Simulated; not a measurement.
# Pd4Sr2Cd8, r2SCAN: a self-consistent calculation at fixed positions

Program: an electronic-structure code (development build), plane waves with its own PAW datasets. The cell is a known structure type with other elements put in, then strained and with its atoms displaced. It was generated, and needn't be a real material.

## Input

Lengths are in Å, energies in eV and positions fractional. Keys for the starting density, mixing and convergence are left out.

```yaml
crystal:
  lattice:
    - [8.203679, 0.129396, 0.1692]
    - [0.129396, 8.255143, 0.040486]
    - [0.092083, 0.022033, 4.331979]
  atoms:
    - { symbol: Pd, position: [0.303489, 0.282692, 0.00121] }
    - { symbol: Pd, position: [0.20447, 0.766432, 0.522265] }
    - { symbol: Pd, position: [0.750635, 0.720355, 0.019313] }
    - { symbol: Pd, position: [0.781526, 0.227589, 0.489834] }
    - { symbol: Sr, position: [0.995477, 0.014856, 0.996675] }
    - { symbol: Sr, position: [0.498042, 0.490657, 0.492445] }
    - { symbol: Cd, position: [0.834154, 0.409534, 0.008112] }
    - { symbol: Cd, position: [0.07744, 0.357256, 0.505206] }
    - { symbol: Cd, position: [0.165376, 0.579607, 0.020698] }
    - { symbol: Cd, position: [0.90038, 0.64752, 0.519494] }
    - { symbol: Cd, position: [0.335913, 0.102411, 0.516435] }
    - { symbol: Cd, position: [0.571885, 0.151958, 0.019757] }
    - { symbol: Cd, position: [0.634499, 0.904303, 0.494864] }
    - { symbol: Cd, position: [0.380819, 0.845545, 0.017772] }
kpoints:
  mp_grid: { grid: [3, 2, 4], shift: [0.5, 0.0, 0.5] }
magnetization:
  spin_polarized: false
scf:
  occupations: { method: fermi_dirac, width: 0.1267 }
  lower_state_search: "off"
hamiltonian:
  pseudopotentials: { kind: paw }
  xc: r2scan
basis:
  ecutwfc: 500
```

## Result

- Free energy: -101203.6987 eV per cell, -7228.8356 eV per atom (its zero depends on the PAW datasets)
- Energy extrapolated to zero smearing: -101203.5508 eV per cell
- Valence electrons: 252
- k-points at the start of the run: 12
- Spin: not polarised

Electrons near each atom are the smooth valence density's integral over a sphere (radii in Å: Pd 1.40, Sr 1.40, Cd 1.40). The spheres may overlap, only waves up to 11 Å⁻¹ are summed, and the values aren't ionic charges.

| Atom | Electrons |
|---|---|
| Pd 1 | 17.53 |
| Pd 2 | 17.40 |
| Pd 3 | 17.44 |
| Pd 4 | 17.39 |
| Sr 5 | 8.00 |
| Sr 6 | 8.02 |
| Cd 7 | 18.94 |
| Cd 8 | 18.89 |
| Cd 9 | 18.92 |
| Cd 10 | 18.99 |
| Cd 11 | 18.91 |
| Cd 12 | 18.96 |
| Cd 13 | 18.81 |
| Cd 14 | 18.84 |

Long-wave Fourier components of the smooth valence density, as its integral over the cell times exp(-iG·r), in electrons:

| h k l | d, Å | Re | Im |
|---|---|---|---|
| 0 1 0 | 8.252 | -5.84 | -2.43 |
| 1 0 0 | 8.195 | 0.63 | -2.96 |
| 1 1 0 | 5.907 | -49.5 | 3.13 |
| 1 -1 0 | 5.726 | -50.7 | -9.24 |
| 0 0 1 | 4.329 | -0.09 | -4.05 |
| 0 2 0 | 4.126 | -35.3 | -0.27 |
| 2 0 0 | 4.098 | -38.0 | 10.8 |
| 1 0 1 | 3.895 | -12.9 | 0.63 |
| 0 1 1 | 3.848 | -12.8 | -0.16 |
| 0 1 -1 | 3.819 | -11.3 | -1.28 |
| 1 0 -1 | 3.764 | -20.3 | -7.04 |
| 1 2 0 | 3.732 | 3.15 | -2.52 |
| 2 1 0 | 3.716 | 12.3 | -10.7 |
| 1 -2 0 | 3.640 | -0.32 | -0.20 |

This state isn't known to be the ground state.
